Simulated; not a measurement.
# Hg3Ge2S8K2Se, PBE: a self-consistent calculation at fixed positions

Program: an electronic-structure code (development build), plane waves with its own PAW datasets. The cell is a crystal's, with a point defect. It was generated, and needn't be a real material.

## Input

Lengths are in Å, energies in eV and positions fractional. Keys for the starting density, mixing and convergence are left out.

```yaml
crystal:
  lattice:
    - [4.944349, 4.293362, -0.028266]
    - [4.89904, -4.241366, 0.007637]
    - [0.822201, 0.045597, -9.82855]
  atoms:
    - { symbol: Hg, position: [0.653026, 0.357302, 0.491564] }
    - { symbol: Hg, position: [0.153277, 0.861916, 0.498695] }
    - { symbol: Hg, position: [0.482588, 0.537769, 0.993664] }
    - { symbol: Ge, position: [0.111905, 0.431407, 0.273896] }
    - { symbol: Ge, position: [0.556996, 0.898283, 0.719498] }
    - { symbol: S, position: [0.248286, 0.286099, 0.476599] }
    - { symbol: S, position: [0.74002, 0.748518, 0.534152] }
    - { symbol: S, position: [0.243252, 0.271591, 0.061833] }
    - { symbol: S, position: [0.73247, 0.752919, 0.926995] }
    - { symbol: S, position: [0.748513, 0.396544, 0.255021] }
    - { symbol: S, position: [0.592981, 0.205522, 0.742202] }
    - { symbol: S, position: [0.155269, 0.75435, 0.25001] }
    - { symbol: S, position: [0.250702, 0.842125, 0.741935] }
    - { symbol: K, position: [0.621236, 0.928091, 0.225236] }
    - { symbol: K, position: [0.059357, 0.375361, 0.767807] }
    - { symbol: Se, position: [0.029874, 0.690054, 0.049571] }
kpoints:
  mp_grid: { grid: [3, 3, 2], shift: [0.5, 0.0, 0.5] }
magnetization:
  spin_polarized: false
scf:
  occupations: { method: fermi_dirac }
  lower_state_search: "off"
hamiltonian:
  pseudopotentials: { kind: paw }
  xc: pbe
basis:
  ecutwfc: 420
```

## Result

- Free energy: -65795.3423 eV per cell, -4112.2089 eV per atom (its zero depends on the PAW datasets)
- Energy extrapolated to zero smearing: -65795.2679 eV per cell
- Valence electrons: 170
- k-points at the start of the run: 9
- Spin: not polarised

Electrons near each atom are the smooth valence density's integral over a sphere (radii in Å: Hg 1.40, Ge 1.40, S 1.32, K 1.40, Se 1.40). The spheres may overlap, only waves up to 11 Å⁻¹ are summed, and the values aren't ionic charges.

| Atom | Electrons |
|---|---|
| Hg 1 | 18.57 |
| Hg 2 | 18.51 |
| Hg 3 | 18.60 |
| Ge 4 | 13.10 |
| Ge 5 | 13.51 |
| S 6 | 5.22 |
| S 7 | 5.25 |
| S 8 | 5.21 |
| S 9 | 5.41 |
| S 10 | 5.28 |
| S 11 | 5.44 |
| S 12 | 5.49 |
| S 13 | 5.44 |
| K 14 | 7.83 |
| K 15 | 7.83 |
| Se 16 | 15.14 |

Long-wave Fourier components of the smooth valence density, as its integral over the cell times exp(-iG·r), in electrons:

| h k l | d, Å | Re | Im |
|---|---|---|---|
| 0 0 1 | 9.826 | -8.30 | -4.39 |
| 1 0 0 | 6.470 | -6.14 | -7.32 |
| 0 1 0 | 6.407 | -23.5 | 19.0 |
| 1 0 1 | 5.566 | -9.96 | -23.6 |
| 0 1 1 | 5.493 | -24.9 | 34.2 |
| 1 0 -1 | 5.254 | 4.06 | 16.0 |
| 0 1 -1 | 5.249 | -17.0 | -2.34 |
| 0 0 2 | 4.913 | 21.4 | -6.95 |
| 1 1 0 | 4.904 | 4.85 | 9.14 |
| 1 1 1 | 4.545 | -3.43 | 11.4 |
| 1 -1 0 | 4.267 | -12.7 | -12.0 |
| 1 1 -1 | 4.245 | -27.7 | 13.3 |
| 1 0 2 | 4.037 | -4.14 | -2.29 |
| 0 1 2 | 3.995 | -8.57 | 2.93 |

This state isn't known to be the ground state.
